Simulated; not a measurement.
# Am2P2, PBE +U: a self-consistent calculation at fixed positions

Program: an electronic-structure code (development build), plane waves with its own PAW datasets. The cell is a known structure type with other elements put in, at an estimated volume. It was generated, and needn't be a real material.

## Input

Lengths are in Å, energies in eV and positions fractional. Keys for the starting density, mixing and convergence are left out.

```yaml
crystal:
  lattice:
    - [5.75506354, 2.87753177, 2.87753177]
    - [2.87753177, 5.75506354, 2.87753177]
    - [2.87753177, 2.87753177, 5.75506354]
  atoms:
    - { symbol: Am, position: [0.0, 0.0, 0.0], spin: 6.0 }
    - { symbol: Am, position: [0.5, 0.5, 0.5], spin: 6.0 }
    - { symbol: P, position: [0.25, 0.25, 0.25] }
    - { symbol: P, position: [0.75, 0.75, 0.75] }
kpoints:
  mp_grid: { grid: [5, 5, 5], shift: [0.0, 0.0, 0.0] }
magnetization:
  spin_polarized: true
scf:
  occupations: { method: fermi_dirac }
hamiltonian:
  pseudopotentials: { kind: paw }
  xc: pbe
  hubbard:
    projectors: all-electron-ortho-atomic
    sites: [{ species: Am, l: f, u_eff: 5.56 }]
basis:
  ecutwfc: 420
```

## Result

- Free energy: -32744.0487 eV per cell, -8186.0122 eV per atom (its zero depends on the PAW datasets)
- Energy extrapolated to zero smearing: -32744.0383 eV per cell
- Valence electrons: 44
- k-points at the start of the run: 63 (the crystal's symmetry wasn't imposed)
- Spin: collinear
- Total spin moment of the cell: about 11.9 μB

Electrons near each atom are the smooth valence density's integral over a sphere (radii in Å: Am 1.40, P 1.39). The spheres may overlap, only waves up to 11 Å⁻¹ are summed, and the values aren't ionic charges. The spin moments are the program's own, from other spheres that don't overlap.

| Atom | Electrons | Spin moment, μB |
|---|---|---|
| Am 1 | 14.27 | 5.78 |
| Am 2 | 14.27 | 5.78 |
| P 3 | 4.67 | -0.16 |
| P 4 | 4.67 | -0.16 |

Long-wave Fourier components of the smooth valence density, as the integral over the cell of the density times exp(-iG·r), in electrons:

| h k l | d, Å | Re | Im |
|---|---|---|---|
| 2 2 2 | 3.323 | 14.5 | 0.00 |
| 0 1 1 | 3.323 | 14.5 | 0.00 |
| 1 0 1 | 3.323 | 14.5 | 0.00 |
| 1 1 0 | 3.323 | 14.5 | 0.00 |
| 1 2 1 | 2.877 | 19.6 | 0.00 |
| 2 1 1 | 2.877 | 19.6 | 0.00 |
| 1 1 2 | 2.877 | 19.6 | 0.00 |
| 3 2 3 | 2.035 | 10.3 | 0.00 |
| 2 3 3 | 2.035 | 10.2 | 0.00 |
| 3 3 2 | 2.035 | 10.2 | 0.00 |
| 1 -1 0 | 2.035 | 10.2 | 0.00 |
| 0 1 -1 | 2.035 | 10.2 | 0.00 |
| 1 0 -1 | 2.035 | 10.2 | 0.00 |
| 3 4 3 | 1.735 | 6.71 | 0.00 |

This state isn't known to be the ground state. An open f shell has many self-consistent states, and a run often ends in a higher one.
